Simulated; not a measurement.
# F6BaNb, LDA with spin-orbit coupling: a self-consistent calculation at fixed positions

Program: an electronic-structure code (development build), plane waves with its own PAW datasets. The cell is a known structure type with other elements put in, at an estimated volume. It was generated, and needn't be a real material.

## Input

Lengths are in Å, energies in eV and positions fractional. Keys for the starting density, mixing and convergence are left out.

```yaml
crystal:
  lattice:
    - [2.97132, 5.146473, 0.0]
    - [-2.97132, 5.146473, 0.0]
    - [0.0, -3.430982, 5.194638]
  atoms:
    - { symbol: F, position: [0.3557, 0.1713, 0.2649] }
    - { symbol: F, position: [0.7379, 0.3557, 0.2649] }
    - { symbol: F, position: [0.1713, 0.7379, 0.2649] }
    - { symbol: F, position: [0.6443, 0.8287, 0.7351] }
    - { symbol: F, position: [0.2621, 0.6443, 0.7351] }
    - { symbol: F, position: [0.8287, 0.2621, 0.7351] }
    - { symbol: Ba, position: [0.0, 0.0, 0.0] }
    - { symbol: Nb, position: [0.5, 0.5, 0.5], spin: 1, spin_axis: [0.0, -0.55112, 0.83442] }
kpoints:
  mp_grid: { grid: [4, 4, 4], shift: [0.0, 0.0, 0.5] }
magnetization:
  noncollinear: true
  spin_orbit: true
scf:
  occupations: { method: cold, width: 0.1118 }
hamiltonian:
  pseudopotentials: { kind: paw_fr }
  xc: lda
basis:
  ecutwfc: 420
```

## Result

- Free energy: -14997.9265 eV per cell, -1874.7408 eV per atom (its zero depends on the PAW datasets)
- Energy extrapolated to zero smearing: -14997.9128 eV per cell
- Valence electrons: 65
- k-points at the start of the run: 32
- Spin: spinor wavefunctions
- Total spin moment of the cell: about (0.0, -0.4, 0.9) μB

Electrons near each atom are the smooth valence density's integral over a sphere (radii in Å: F 0.96, Ba 1.40, Nb 1.40). The spheres may overlap, only waves up to 11 Å⁻¹ are summed, and the values aren't ionic charges. The spin moments are the program's own, under a smooth weight round each atom that overlaps its neighbours', so an atom can show some of a neighbour's spin and they needn't add up to the total.

| Atom | Electrons | Spin moment (x, y, z), μB |
|---|---|---|
| F 1 | 6.68 | 0.00, -0.02, 0.04 |
| F 2 | 6.68 | 0.00, -0.02, 0.04 |
| F 3 | 6.68 | 0.00, -0.02, 0.04 |
| F 4 | 6.68 | 0.00, -0.02, 0.04 |
| F 5 | 6.68 | 0.00, -0.02, 0.04 |
| F 6 | 6.68 | 0.00, -0.02, 0.04 |
| Ba 7 | 7.59 | 0.00, 0.00, 0.00 |
| Nb 8 | 11.12 | -0.01, -0.28, 0.59 |

Long-wave Fourier components of the smooth valence density, as its integral over the cell times exp(-iG·r), in electrons:

| h k l | d, Å | Re | Im |
|---|---|---|---|
| 0 0 1 | 5.195 | -6.75 | 0.00 |
| 0 1 0 | 4.887 | -5.89 | 0.00 |
| 1 0 0 | 4.887 | -5.89 | 0.00 |
| 1 1 -1 | 4.887 | -5.89 | 0.00 |
| 0 1 -1 | 4.294 | 23.0 | 0.00 |
| 1 0 -1 | 4.294 | 23.0 | 0.00 |
| 1 1 0 | 4.294 | 23.1 | 0.00 |
| 0 1 1 | 3.106 | 3.33 | 0.00 |
| 1 0 1 | 3.106 | 3.33 | 0.00 |
| 1 1 -2 | 3.106 | 3.33 | 0.00 |
| 1 -1 0 | 2.971 | -3.63 | 0.00 |
| 1 2 -1 | 2.971 | -3.63 | 0.00 |
| 2 1 -1 | 2.971 | -3.63 | 0.00 |
| 0 1 -2 | 2.666 | -2.10 | 0.00 |

This state isn't known to be the ground state.
